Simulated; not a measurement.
# LaScSe2, PBE: a self-consistent calculation at fixed positions

Program: an electronic-structure code (development build), plane waves with its own PAW datasets. The cell is a known structure type with other elements put in, then strained and with its atoms displaced. It was generated, and needn't be a real material.

## Input

Lengths are in Å, energies in eV and positions fractional. Keys for the starting density, mixing and convergence are left out.

```yaml
crystal:
  lattice:
    - [2.101518, 3.60414, -0.038195]
    - [-2.049895, 3.574336, -0.071252]
    - [0.041015, -2.504117, 7.15919]
  atoms:
    - { symbol: La, position: [0.043913, 0.998862, 0.027642] }
    - { symbol: Sc, position: [0.449037, 0.523596, 0.523128] }
    - { symbol: Se, position: [0.277198, 0.213186, 0.727661] }
    - { symbol: Se, position: [0.844676, 0.673889, 0.290334] }
kpoints:
  mp_grid: { grid: [5, 5, 3], shift: [0.0, 0.0, 0.5] }
magnetization:
  spin_polarized: false
scf:
  occupations: { method: fermi_dirac }
  lower_state_search: "off"
hamiltonian:
  pseudopotentials: { kind: paw }
  xc: pbe
basis:
  ecutwfc: 420
```

## Result

- Free energy: -19330.4717 eV per cell, -4832.6179 eV per atom (its zero depends on the PAW datasets)
- Energy extrapolated to zero smearing: -19330.4226 eV per cell
- Valence electrons: 54
- k-points at the start of the run: 38
- Spin: not polarised

Electrons near each atom are the smooth valence density's integral over a sphere (radii in Å: La 1.40, Sc 1.40, Se 1.40). The spheres may overlap, only waves up to 11 Å⁻¹ are summed, and the values aren't ionic charges.

| Atom | Electrons |
|---|---|
| La 1 | 8.25 |
| Sc 2 | 9.52 |
| Se 3 | 15.11 |
| Se 4 | 15.18 |

Long-wave Fourier components of the smooth valence density, as its integral over the cell times exp(-iG·r), in electrons:

| h k l | d, Å | Re | Im |
|---|---|---|---|
| 0 0 1 | 7.120 | -6.60 | 0.19 |
| 1 0 0 | 3.564 | 2.91 | -5.64 |
| 0 0 2 | 3.560 | -10.4 | -1.33 |
| 1 1 -1 | 3.556 | 0.94 | -2.68 |
| 0 1 0 | 3.504 | -4.74 | 0.08 |
| 1 0 -1 | 3.426 | -11.3 | 10.3 |
| 0 1 -1 | 3.417 | -8.78 | -8.17 |
| 1 1 0 | 3.369 | -12.0 | 0.58 |
| 1 1 -2 | 3.022 | 30.5 | 4.95 |
| 1 0 1 | 2.992 | 27.8 | -9.10 |
| 0 1 1 | 2.928 | 30.0 | 3.85 |
| 0 1 -2 | 2.780 | 6.60 | 5.03 |
| 1 0 -2 | 2.762 | 2.21 | -4.20 |
| 1 1 1 | 2.706 | 2.92 | -2.06 |

This state isn't known to be the ground state.
